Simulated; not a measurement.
# Na4O8Ga4, PBE: a self-consistent calculation at fixed positions

Program: an electronic-structure code (development build), plane waves with its own PAW datasets. The cell is strained, with displaced atoms. It was generated, and needn't be a real material.

## Input

Lengths are in Å, energies in eV and positions fractional. Keys for the starting density, mixing and convergence are left out.

```yaml
crystal:
  lattice:
    - [5.31686, 0.088119, 0.22441]
    - [0.115494, 7.187908, 0.027038]
    - [0.216247, 0.019879, 5.413225]
  atoms:
    - { symbol: Na, position: [0.51842, 0.88159, 0.029503] }
    - { symbol: Na, position: [0.417109, 0.129498, 0.534732] }
    - { symbol: Na, position: [0.940916, 0.362638, 0.536153] }
    - { symbol: Na, position: [0.049999, 0.594719, 0.037958] }
    - { symbol: O, position: [0.337988, 0.159169, 0.124765] }
    - { symbol: O, position: [0.57945, 0.832355, 0.562336] }
    - { symbol: O, position: [0.114933, 0.631263, 0.592626] }
    - { symbol: O, position: [0.92892, 0.340955, 0.07355] }
    - { symbol: O, position: [0.959899, 0.882329, 0.18472] }
    - { symbol: O, position: [0.994721, 0.07712, 0.632123] }
    - { symbol: O, position: [0.526141, 0.378008, 0.637239] }
    - { symbol: O, position: [0.488619, 0.589418, 0.194693] }
    - { symbol: Ga, position: [0.051013, 0.142089, 0.029775] }
    - { symbol: Ga, position: [0.908603, 0.876959, 0.502321] }
    - { symbol: Ga, position: [0.411002, 0.640888, 0.538652] }
    - { symbol: Ga, position: [0.5491, 0.404972, 0.013813] }
kpoints:
  mp_grid: { grid: [4, 3, 4], shift: [0.0, 0.0, 0.5] }
magnetization:
  spin_polarized: false
scf:
  occupations: { method: fermi_dirac }
  lower_state_search: "off"
hamiltonian:
  pseudopotentials: { kind: paw }
  xc: pbe
basis:
  ecutwfc: 420
```

## Result

- Free energy: -25620.0759 eV per cell, -1601.2547 eV per atom (its zero depends on the PAW datasets)
- Energy extrapolated to zero smearing: -25620.0759 eV per cell
- Valence electrons: 136
- k-points at the start of the run: 24
- Spin: not polarised

Electrons near each atom are the smooth valence density's integral over a sphere (radii in Å: Na 1.40, O 0.95, Ga 1.40). The spheres may overlap, only waves up to 11 Å⁻¹ are summed, and the values aren't ionic charges.

| Atom | Electrons |
|---|---|
| Na 1 | 8.39 |
| Na 2 | 8.68 |
| Na 3 | 8.60 |
| Na 4 | 8.68 |
| O 5 | 5.79 |
| O 6 | 5.88 |
| O 7 | 5.88 |
| O 8 | 5.92 |
| O 9 | 5.75 |
| O 10 | 5.75 |
| O 11 | 5.63 |
| O 12 | 5.83 |
| Ga 13 | 14.20 |
| Ga 14 | 13.92 |
| Ga 15 | 14.38 |
| Ga 16 | 12.86 |

Long-wave Fourier components of the smooth valence density, as the integral over the cell of the density times exp(-iG·r), in electrons:

| h k l | d, Å | Re | Im |
|---|---|---|---|
| 0 1 0 | 7.185 | -2.55 | -0.73 |
| 0 0 1 | 5.399 | -4.15 | -3.29 |
| 1 0 0 | 5.302 | 1.45 | -3.89 |
| 1 1 0 | 4.333 | 11.7 | -3.57 |
| 0 1 1 | 4.328 | -2.76 | -19.3 |
| 0 1 -1 | 4.305 | -6.65 | -15.2 |
| 1 -1 0 | 4.202 | 15.4 | 7.27 |
| 1 0 1 | 3.948 | 1.69 | -4.15 |
| 1 0 -1 | 3.637 | 2.49 | 0.96 |
| 0 2 0 | 3.592 | 0.09 | 0.83 |
| 1 1 1 | 3.502 | -4.82 | -9.52 |
| 1 -1 1 | 3.420 | -2.42 | -12.5 |
| 1 1 -1 | 3.269 | -0.45 | -14.7 |
| 1 -1 -1 | 3.221 | 2.40 | -1.20 |

This state isn't known to be the ground state.
